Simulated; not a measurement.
# Li4Be2Si2O7, a composed functional: a self-consistent calculation at fixed positions

Program: an electronic-structure code (development build), plane waves with its own PAW datasets. The cell is a crystal's, with a point defect. It was generated, and needn't be a real material.

## Input

Lengths are in Å, energies in eV and positions fractional. Keys for the starting density, mixing and convergence are left out.

```yaml
crystal:
  lattice:
    - [4.746607, -0.073272, 0.032957]
    - [-0.0775, 4.965285, 0.04329]
    - [0.007355, 0.054161, 6.227475]
  atoms:
    - { symbol: Li, position: [0.973436, 0.162071, 0.558529] }
    - { symbol: Li, position: [0.495718, 0.828595, 0.071231] }
    - { symbol: Li, position: [0.497974, 0.315208, 0.753214] }
    - { symbol: Li, position: [0.994485, 0.67559, 0.232085] }
    - { symbol: Be, position: [0.518411, 0.310715, 0.247161] }
    - { symbol: Be, position: [0.046073, 0.67678, 0.745596] }
    - { symbol: Si, position: [0.000673, 0.171997, 0.993773] }
    - { symbol: Si, position: [0.516333, 0.812114, 0.494652] }
    - { symbol: O, position: [0.347588, 0.160246, 0.060913] }
    - { symbol: O, position: [0.846442, 0.823789, 0.551947] }
    - { symbol: O, position: [0.419145, 0.157274, 0.452585] }
    - { symbol: O, position: [0.928235, 0.853498, 0.95522] }
    - { symbol: O, position: [0.923526, 0.344328, 0.737652] }
    - { symbol: O, position: [0.857266, 0.347823, 0.200884] }
    - { symbol: O, position: [0.357401, 0.64704, 0.709391] }
kpoints:
  mp_grid: { grid: [4, 4, 3], shift: [0.0, 0.0, 0.0] }
magnetization:
  spin_polarized: false
scf:
  occupations: { method: gaussian, width: 0.243 }
  lower_state_search: "off"
hamiltonian:
  pseudopotentials: { kind: paw }
  xc:
    exchange: { pbe: { weight: 1.0, kappa: 0.82, mu: 0.1111 } }
    correlation: pbe
basis:
  ecutwfc: 420
```

## Result

- Free energy: -6145.9586 eV per cell, -409.7306 eV per atom (its zero depends on the PAW datasets)
- Energy extrapolated to zero smearing: -6145.9586 eV per cell
- Valence electrons: 66
- k-points at the start of the run: 26
- Spin: not polarised

Electrons near each atom are the smooth valence density's integral over a sphere (radii in Å: Li 1.40, Be 1.31, Si 1.40, O 0.95). The spheres may overlap, only waves up to 11 Å⁻¹ are summed, and the values aren't ionic charges.

| Atom | Electrons |
|---|---|
| Li 1 | 5.43 |
| Li 2 | 3.30 |
| Li 3 | 3.61 |
| Li 4 | 3.67 |
| Be 5 | 4.16 |
| Be 6 | 4.35 |
| Si 7 | 5.95 |
| Si 8 | 5.41 |
| O 9 | 5.84 |
| O 10 | 5.88 |
| O 11 | 5.78 |
| O 12 | 5.85 |
| O 13 | 5.81 |
| O 14 | 5.81 |
| O 15 | 5.86 |

Long-wave Fourier components of the smooth valence density, as its integral over the cell times exp(-iG·r), in electrons:

| h k l | d, Å | Re | Im |
|---|---|---|---|
| 0 0 1 | 6.226 | -0.21 | 5.14 |
| 0 1 0 | 4.963 | 3.47 | -4.40 |
| 1 0 0 | 4.745 | 4.71 | 2.65 |
| 0 1 1 | 3.915 | -4.54 | -5.13 |
| 0 1 -1 | 3.848 | 5.81 | 1.49 |
| 1 0 1 | 3.790 | 5.37 | 0.54 |
| 1 0 -1 | 3.759 | 2.84 | -4.12 |
| 1 -1 0 | 3.484 | 0.11 | -3.56 |
| 1 1 0 | 3.377 | -4.34 | 1.04 |
| 0 0 2 | 3.113 | 2.02 | -9.50 |
| 1 -1 -1 | 3.049 | 8.22 | -5.86 |
| 1 -1 1 | 3.033 | -8.41 | 0.24 |
| 1 1 1 | 2.992 | -1.25 | 5.02 |
| 1 1 -1 | 2.947 | 2.46 | -9.41 |

This state isn't known to be the ground state.
